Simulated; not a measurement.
# Ni2Al3Lu, PBEsol: a self-consistent calculation at fixed positions

Program: an electronic-structure code (development build), plane waves with its own PAW datasets. The cell is a known structure type with other elements put in, then strained and with its atoms displaced. It was generated, and needn't be a real material.

## Input

Lengths are in Å, energies in eV and positions fractional. Keys for the starting density, mixing and convergence are left out.

```yaml
crystal:
  lattice:
    - [2.734828, 4.817964, 0.035432]
    - [-2.914097, 4.921465, 0.094054]
    - [-0.047624, 0.060734, 4.575176]
  atoms:
    - { symbol: Ni, position: [0.359701, 0.313426, 0.010945] }
    - { symbol: Ni, position: [0.62653, 0.692669, 0.008151] }
    - { symbol: Al, position: [0.518704, 0.513204, 0.508332] }
    - { symbol: Al, position: [0.461389, 0.019941, 0.501911] }
    - { symbol: Al, position: [0.997275, 0.516459, 0.487091] }
    - { symbol: Lu, position: [0.989611, 0.030594, 0.97596] }
kpoints:
  mp_grid: { grid: [4, 4, 4], shift: [0.5, 0.5, 0.5] }
magnetization:
  spin_polarized: false
scf:
  occupations: { method: fermi_dirac }
  lower_state_search: "off"
hamiltonian:
  pseudopotentials: { kind: paw }
  xc: pbesol
basis:
  ecutwfc: 420
```

## Result

- Free energy: -27795.4883 eV per cell, -4632.5814 eV per atom (its zero depends on the PAW datasets)
- Energy extrapolated to zero smearing: -27795.4240 eV per cell
- Valence electrons: 70
- k-points at the start of the run: 32
- Spin: not polarised

Electrons near each atom are the smooth valence density's integral over a sphere (radii in Å: Ni 1.38, Al 1.40, Lu 1.40). The spheres may overlap, only waves up to 11 Å⁻¹ are summed, and the values aren't ionic charges.

| Atom | Electrons |
|---|---|
| Ni 1 | 17.29 |
| Ni 2 | 17.31 |
| Al 3 | 1.95 |
| Al 4 | 1.93 |
| Al 5 | 1.90 |
| Lu 6 | 22.60 |

Long-wave Fourier components of the smooth valence density, as its integral over the cell times exp(-iG·r), in electrons:

| h k l | d, Å | Re | Im |
|---|---|---|---|
| 0 1 0 | 4.962 | 7.17 | -3.73 |
| 1 1 0 | 4.866 | 5.02 | -3.42 |
| 1 0 0 | 4.808 | -2.05 | 0.27 |
| 0 0 1 | 4.573 | 47.6 | 1.18 |
| 0 1 1 | 3.416 | 8.21 | 0.10 |
| 1 1 1 | 3.377 | 6.50 | 1.18 |
| 1 0 -1 | 3.321 | -0.14 | -3.33 |
| 0 1 -1 | 3.312 | 7.38 | -6.58 |
| 1 0 1 | 3.307 | -0.99 | 4.18 |
| 1 1 -1 | 3.290 | 5.18 | -5.94 |
| 1 2 0 | 2.858 | 41.8 | -4.98 |
| 1 -1 0 | 2.823 | 40.2 | 5.55 |
| 2 1 0 | 2.770 | 41.0 | 0.94 |
| 0 2 0 | 2.481 | -3.48 | -5.07 |

This state isn't known to be the ground state.
